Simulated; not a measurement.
# Pb2Pd2Dy2, r2SCAN: a self-consistent calculation at fixed positions

Program: an electronic-structure code (development build), plane waves with its own PAW datasets. The cell is disordered. It was generated, and needn't be a real material.

## Input

Lengths are in Å, energies in eV and positions fractional. Keys for the starting density, mixing and convergence are left out.

```yaml
crystal:
  lattice:
    - [4.801279, -0.982743, 0.709441]
    - [0.416629, 6.036707, 0.655803]
    - [-0.606795, -0.292973, 4.84116]
  atoms:
    - { symbol: Pb, position: [0.102854, 0.894644, 0.639212] }
    - { symbol: Pb, position: [0.773276, 0.218019, 0.490389] }
    - { symbol: Pd, position: [0.160402, 0.211323, 0.992086] }
    - { symbol: Pd, position: [0.799196, 0.493877, 0.010766] }
    - { symbol: Dy, position: [0.339373, 0.517717, 0.411913] }
    - { symbol: Dy, position: [0.616046, 0.939182, 0.009937] }
kpoints:
  mp_grid: { grid: [4, 3, 4], shift: [0.5, 0.5, 0.0] }
magnetization:
  spin_polarized: false
scf:
  occupations: { method: fermi_dirac }
  lower_state_search: standard
hamiltonian:
  pseudopotentials: { kind: paw }
  xc: r2scan
basis:
  ecutwfc: 500
```

## Result

- Free energy: -59041.5994 eV per cell, -9840.2666 eV per atom (its zero depends on the PAW datasets)
- Energy extrapolated to zero smearing: -59041.2582 eV per cell
- Valence electrons: 104
- k-points at the start of the run: 24
- Spin: not polarised

Electrons near each atom are the smooth valence density's integral over a sphere (radii in Å: Pb 1.40, Pd 1.40, Dy 1.40). The spheres may overlap, only waves up to 11 Å⁻¹ are summed, and the values aren't ionic charges.

| Atom | Electrons |
|---|---|
| Pb 1 | 12.26 |
| Pb 2 | 12.28 |
| Pd 3 | 17.39 |
| Pd 4 | 17.27 |
| Dy 5 | 17.88 |
| Dy 6 | 17.93 |

Long-wave Fourier components of the smooth valence density, as its integral over the cell times exp(-iG·r), in electrons:

| h k l | d, Å | Re | Im |
|---|---|---|---|
| 0 1 0 | 6.040 | -1.73 | -12.1 |
| 1 0 0 | 4.915 | 2.14 | 2.90 |
| 0 0 1 | 4.881 | 15.1 | -2.19 |
| 1 -1 0 | 4.051 | 1.89 | 12.0 |
| 0 1 1 | 3.878 | 5.82 | 9.16 |
| 0 1 -1 | 3.719 | 12.0 | -17.5 |
| 1 1 0 | 3.612 | 0.57 | -5.75 |
| 1 0 1 | 3.531 | 1.46 | 25.4 |
| 1 0 -1 | 3.399 | 0.89 | 5.65 |
| 1 -1 1 | 3.121 | 14.7 | -3.46 |
| 1 -1 -1 | 3.113 | -8.77 | -3.85 |
| 0 2 0 | 3.020 | 17.8 | 5.72 |
| 1 1 1 | 2.981 | -36.8 | -22.5 |
| 1 1 -1 | 2.832 | -44.8 | -24.7 |

This state isn't known to be the ground state.
